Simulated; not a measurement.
# K2Sb2Al2O7, a composed functional: a self-consistent calculation at fixed positions

Program: an electronic-structure code (development build), plane waves with its own PAW datasets. The cell is strained, with displaced atoms. It was generated, and needn't be a real material.

## Input

Lengths are in Å, energies in eV and positions fractional. Keys for the starting density, mixing and convergence are left out.

```yaml
crystal:
  lattice:
    - [5.649183, -0.012692, -0.018681]
    - [-2.835583, 4.938913, -0.019268]
    - [-0.026683, -0.047184, 7.921845]
  atoms:
    - { symbol: K, position: [0.328132, 0.644616, 0.606944] }
    - { symbol: K, position: [0.676136, 0.356408, 0.418719] }
    - { symbol: Sb, position: [0.326553, 0.673015, 0.166408] }
    - { symbol: Sb, position: [0.670868, 0.355575, 0.838491] }
    - { symbol: Al, position: [0.995582, 0.010465, 0.205267] }
    - { symbol: Al, position: [0.99175, 0.014209, 0.805555] }
    - { symbol: O, position: [0.169084, 0.816537, 0.306664] }
    - { symbol: O, position: [0.157022, 0.315896, 0.283961] }
    - { symbol: O, position: [0.669996, 0.845716, 0.295023] }
    - { symbol: O, position: [0.845664, 0.151259, 0.695041] }
    - { symbol: O, position: [0.348507, 0.174037, 0.714544] }
    - { symbol: O, position: [0.832809, 0.645569, 0.709406] }
    - { symbol: O, position: [0.993156, 0.996448, 0.006063] }
kpoints:
  mp_grid: { grid: [4, 4, 3], shift: [0.5, 0.5, 0.5] }
magnetization:
  spin_polarized: false
scf:
  occupations: { method: fermi_dirac, width: 0.0368 }
  lower_state_search: "off"
hamiltonian:
  pseudopotentials: { kind: paw }
  xc: { exchange: r2scan, correlation: pbesol }
basis:
  ecutwfc: 500
```

## Result

- Free energy: -21193.3136 eV per cell, -1630.2549 eV per atom (its zero depends on the PAW datasets)
- Energy extrapolated to zero smearing: -21193.3136 eV per cell
- Valence electrons: 96
- k-points at the start of the run: 24
- Spin: not polarised

Electrons near each atom are the smooth valence density's integral over a sphere (radii in Å: K 1.40, Sb 1.40, Al 1.40, O 0.95). The spheres may overlap, only waves up to 11 Å⁻¹ are summed, and the values aren't ionic charges.

| Atom | Electrons |
|---|---|
| K 1 | 7.84 |
| K 2 | 7.85 |
| Sb 3 | 13.63 |
| Sb 4 | 13.89 |
| Al 5 | 5.23 |
| Al 6 | 4.73 |
| O 7 | 5.83 |
| O 8 | 5.89 |
| O 9 | 5.84 |
| O 10 | 5.81 |
| O 11 | 5.85 |
| O 12 | 5.90 |
| O 13 | 6.03 |

Long-wave Fourier components of the smooth valence density, as the integral over the cell of the density times exp(-iG·r), in electrons:

| h k l | d, Å | Re | Im |
|---|---|---|---|
| 0 0 1 | 7.921 | -1.84 | 0.62 |
| 0 1 0 | 4.932 | -7.13 | 0.51 |
| 1 -1 0 | 4.912 | -3.71 | -0.19 |
| 1 0 0 | 4.893 | -3.06 | 0.65 |
| 0 1 -1 | 4.209 | -14.1 | 3.07 |
| 1 0 -1 | 4.184 | 22.5 | 0.66 |
| 1 -1 1 | 4.174 | 23.6 | 1.27 |
| 1 -1 -1 | 4.174 | -14.9 | -1.92 |
| 0 1 1 | 4.165 | 23.1 | -2.31 |
| 1 0 1 | 4.141 | -14.9 | -1.75 |
| 0 0 2 | 3.961 | -27.6 | -0.53 |
| 0 1 -2 | 3.106 | -13.0 | -0.30 |
| 1 0 -2 | 3.096 | 19.9 | 2.57 |
| 1 -1 2 | 3.083 | 22.1 | -1.03 |

This state isn't known to be the ground state.
